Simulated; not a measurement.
# CeP2Rh6H2, r2SCAN: a self-consistent calculation at fixed positions

Program: an electronic-structure code (development build), plane waves with its own PAW datasets. The cell is a known structure type with other elements put in, at an estimated volume. It was generated, and needn't be a real material.

## Input

Lengths are in Å, energies in eV and positions fractional. Keys for the starting density, mixing and convergence are left out.

```yaml
crystal:
  lattice:
    - [3.071364, 5.319754, 0.0]
    - [-3.071364, 5.319754, 0.0]
    - [0.0, 0.0, 6.060621]
  atoms:
    - { symbol: Ce, position: [0.0, 0.0, 0.5] }
    - { symbol: P, position: [0.6667, 0.6666, 0.19839] }
    - { symbol: P, position: [0.3333, 0.3334, 0.80161] }
    - { symbol: Rh, position: [0.81417, 0.81413, 0.2762] }
    - { symbol: Rh, position: [0.3717, 0.81417, 0.2762] }
    - { symbol: Rh, position: [0.81413, 0.3717, 0.2762] }
    - { symbol: Rh, position: [0.6283, 0.18587, 0.7238] }
    - { symbol: Rh, position: [0.18587, 0.18583, 0.7238] }
    - { symbol: Rh, position: [0.18583, 0.6283, 0.7238] }
    - { symbol: H, position: [0.6667, 0.6666, 0.941] }
    - { symbol: H, position: [0.3333, 0.3334, 0.059] }
kpoints:
  mp_grid: { grid: [4, 4, 3], shift: [0.0, 0.0, 0.5] }
magnetization:
  spin_polarized: false
scf:
  occupations: { method: fermi_dirac }
  lower_state_search: standard
hamiltonian:
  pseudopotentials: { kind: paw }
  xc: r2scan
basis:
  ecutwfc: 500
```

## Result

- Free energy: -46593.2553 eV per cell, -4235.7505 eV per atom (its zero depends on the PAW datasets)
- Energy extrapolated to zero smearing: -46593.1910 eV per cell
- Valence electrons: 126
- k-points at the start of the run: 17
- Spin: not polarised

Electrons near each atom are the smooth valence density's integral over a sphere (radii in Å: Ce 1.40, P 1.39, Rh 1.40, H 0.66). The spheres may overlap, only waves up to 11 Å⁻¹ are summed, and the values aren't ionic charges.

| Atom | Electrons |
|---|---|
| Ce 1 | 10.44 |
| P 2 | 13.78 |
| P 3 | 13.78 |
| Rh 4 | 17.26 |
| Rh 5 | 17.26 |
| Rh 6 | 17.26 |
| Rh 7 | 17.26 |
| Rh 8 | 17.26 |
| Rh 9 | 17.26 |
| H 10 | 0.63 |
| H 11 | 0.63 |

Long-wave Fourier components of the smooth valence density, as its integral over the cell times exp(-iG·r), in electrons:

| h k l | d, Å | Re | Im |
|---|---|---|---|
| 0 0 1 | 6.061 | -20.0 | 0.00 |
| 0 1 0 | 5.320 | 6.54 | 0.00 |
| 1 1 0 | 5.320 | 6.54 | 0.00 |
| 1 0 0 | 5.320 | 6.54 | 0.00 |
| 0 1 1 | 3.998 | 24.3 | 0.00 |
| 0 1 -1 | 3.998 | -41.6 | 0.00 |
| 1 0 1 | 3.998 | 24.3 | 0.00 |
| 1 0 -1 | 3.998 | -41.6 | 0.00 |
| 1 1 1 | 3.998 | -41.6 | 0.00 |
| 1 1 -1 | 3.998 | 24.3 | 0.00 |
| 1 2 0 | 3.071 | -9.06 | -0.01 |
| 1 -1 0 | 3.071 | -9.06 | -0.01 |
| 2 1 0 | 3.071 | -9.06 | 0.01 |
| 0 0 2 | 3.030 | -59.0 | 0.00 |

This state isn't known to be the ground state.
